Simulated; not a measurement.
# AlSrO6Li6, PBE: a self-consistent calculation at fixed positions

Program: an electronic-structure code (development build), plane waves with its own PAW datasets. The cell is a known structure type with other elements put in, at an estimated volume. It was generated, and needn't be a real material.

## Input

Lengths are in Å, energies in eV and positions fractional. Keys for the starting density, mixing and convergence are left out.

```yaml
crystal:
  lattice:
    - [4.094387, 2.363895, 2.365686]
    - [-4.094387, 2.363895, 2.365686]
    - [0.0, -4.727791, 2.365686]
  atoms:
    - { symbol: Al, position: [0.0, 0.0, 0.0] }
    - { symbol: Sr, position: [0.5, 0.5, 0.5] }
    - { symbol: O, position: [0.2781, 0.9103, 0.2781] }
    - { symbol: O, position: [0.2781, 0.2781, 0.9103] }
    - { symbol: O, position: [0.9103, 0.2781, 0.2781] }
    - { symbol: O, position: [0.7219, 0.0897, 0.7219] }
    - { symbol: O, position: [0.0897, 0.7219, 0.7219] }
    - { symbol: O, position: [0.7219, 0.7219, 0.0897] }
    - { symbol: Li, position: [0.6549, 0.3451, 0.0] }
    - { symbol: Li, position: [0.0, 0.6549, 0.3451] }
    - { symbol: Li, position: [0.3451, 0.0, 0.6549] }
    - { symbol: Li, position: [0.3451, 0.6549, 0.0] }
    - { symbol: Li, position: [0.0, 0.3451, 0.6549] }
    - { symbol: Li, position: [0.6549, 0.0, 0.3451] }
kpoints:
  mp_grid: { grid: [4, 4, 4], shift: [0.0, 0.0, 0.0] }
magnetization:
  spin_polarized: false
scf:
  occupations: { method: fermi_dirac }
  lower_state_search: "off"
hamiltonian:
  pseudopotentials: { kind: paw }
  xc: pbe
basis:
  ecutwfc: 420
```

## Result

- Free energy: -8727.4575 eV per cell, -623.3898 eV per atom (its zero depends on the PAW datasets)
- Energy extrapolated to zero smearing: -8727.3498 eV per cell
- Valence electrons: 67
- k-points at the start of the run: 13
- Spin: not polarised

Electrons near each atom are the smooth valence density's integral over a sphere (radii in Å: Al 1.40, Sr 1.40, O 0.95, Li 1.40). The spheres may overlap, only waves up to 11 Å⁻¹ are summed, and the values aren't ionic charges.

| Atom | Electrons |
|---|---|
| Al 1 | 2.60 |
| Sr 2 | 7.98 |
| O 3 | 5.67 |
| O 4 | 5.67 |
| O 5 | 5.67 |
| O 6 | 5.67 |
| O 7 | 5.67 |
| O 8 | 5.67 |
| Li 9 | 4.21 |
| Li 10 | 4.21 |
| Li 11 | 4.21 |
| Li 12 | 4.21 |
| Li 13 | 4.21 |
| Li 14 | 4.21 |

Long-wave Fourier components of the smooth valence density, as its integral over the cell times exp(-iG·r), in electrons:

| h k l | d, Å | Re | Im |
|---|---|---|---|
| 0 1 0 | 5.016 | -0.64 | 0.00 |
| 0 0 1 | 5.016 | -0.64 | 0.00 |
| 1 0 0 | 5.016 | -0.64 | 0.00 |
| 0 1 -1 | 4.094 | -3.09 | 0.00 |
| 1 0 -1 | 4.094 | -3.09 | 0.00 |
| 1 -1 0 | 4.094 | -3.09 | 0.00 |
| 0 1 1 | 3.173 | 3.17 | 0.00 |
| 1 1 0 | 3.173 | 3.17 | 0.00 |
| 1 0 1 | 3.173 | 3.17 | 0.00 |
| 1 1 -1 | 3.172 | 6.94 | 0.00 |
| 1 -1 1 | 3.172 | 6.94 | 0.00 |
| 1 -1 -1 | 3.172 | 6.94 | 0.00 |
| 0 2 0 | 2.508 | -6.78 | 0.00 |
| 0 0 2 | 2.508 | -6.78 | 0.00 |

This state isn't known to be the ground state.
